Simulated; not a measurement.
# Pd2H8Rb4, r2SCAN: a self-consistent calculation at fixed positions

Program: an electronic-structure code (development build), plane waves with its own PAW datasets. The cell is strained, with displaced atoms. It was generated, and needn't be a real material.

## Input

Lengths are in Å, energies in eV and positions fractional. Keys for the starting density, mixing and convergence are left out.

```yaml
crystal:
  lattice:
    - [5.973886, 0.01173, -0.023143]
    - [0.01173, 6.079166, -0.016673]
    - [-0.03374, -0.024307, 8.810709]
  atoms:
    - { symbol: Pd, position: [0.996272, 0.982861, 0.005128] }
    - { symbol: Pd, position: [0.499535, 0.46819, 0.491577] }
    - { symbol: H, position: [0.202657, 0.203199, 0.98916] }
    - { symbol: H, position: [0.312248, 0.709988, 0.516266] }
    - { symbol: H, position: [0.789537, 0.789488, 0.018545] }
    - { symbol: H, position: [0.716912, 0.293208, 0.510679] }
    - { symbol: H, position: [0.008101, 0.9992, 0.20529] }
    - { symbol: H, position: [0.47923, 0.500184, 0.708635] }
    - { symbol: H, position: [0.50074, 0.475374, 0.295094] }
    - { symbol: H, position: [0.974968, 0.995028, 0.803291] }
    - { symbol: Rb, position: [0.978784, 0.491421, 0.242084] }
    - { symbol: Rb, position: [0.009004, 0.499508, 0.766533] }
    - { symbol: Rb, position: [0.525756, 0.980742, 0.250209] }
    - { symbol: Rb, position: [0.528659, 0.003909, 0.747028] }
kpoints:
  mp_grid: { grid: [3, 3, 2], shift: [0.5, 0.5, 0.5] }
magnetization:
  spin_polarized: false
scf:
  occupations: { method: fermi_dirac }
  lower_state_search: "off"
hamiltonian:
  pseudopotentials: { kind: paw }
  xc: r2scan
basis:
  ecutwfc: 500
```

## Result

- Free energy: -27214.6180 eV per cell, -1943.9013 eV per atom (its zero depends on the PAW datasets)
- Energy extrapolated to zero smearing: -27214.6180 eV per cell
- Valence electrons: 80
- k-points at the start of the run: 9
- Spin: not polarised

Electrons near each atom are the smooth valence density's integral over a sphere (radii in Å: Pd 1.40, H 0.66, Rb 1.40). The spheres may overlap, only waves up to 11 Å⁻¹ are summed, and the values aren't ionic charges.

| Atom | Electrons |
|---|---|
| Pd 1 | 17.39 |
| Pd 2 | 17.35 |
| H 3 | 0.62 |
| H 4 | 0.60 |
| H 5 | 0.66 |
| H 6 | 0.66 |
| H 7 | 0.63 |
| H 8 | 0.60 |
| H 9 | 0.64 |
| H 10 | 0.63 |
| Rb 11 | 7.45 |
| Rb 12 | 7.45 |
| Rb 13 | 7.45 |
| Rb 14 | 7.46 |

Long-wave Fourier components of the smooth valence density, as its integral over the cell times exp(-iG·r), in electrons:

| h k l | d, Å | Re | Im |
|---|---|---|---|
| 0 0 1 | 8.810 | 1.13 | -1.38 |
| 0 1 0 | 6.079 | 0.23 | -1.30 |
| 1 0 0 | 5.974 | 0.07 | 3.29 |
| 0 1 -1 | 5.016 | 30.7 | 4.43 |
| 0 1 1 | 4.991 | 31.6 | 4.98 |
| 1 0 -1 | 4.962 | 32.6 | 0.14 |
| 1 0 1 | 4.927 | 34.9 | 0.68 |
| 0 0 2 | 4.405 | 5.66 | 0.81 |
| 1 1 0 | 4.269 | 9.02 | 5.58 |
| 1 -1 0 | 4.253 | 9.24 | -1.48 |
| 1 1 -1 | 3.856 | -1.76 | 0.04 |
| 1 -1 -1 | 3.832 | 3.55 | 2.90 |
| 1 1 1 | 3.828 | -5.83 | -1.84 |
| 1 -1 1 | 3.827 | 2.22 | 0.02 |

This state isn't known to be the ground state.
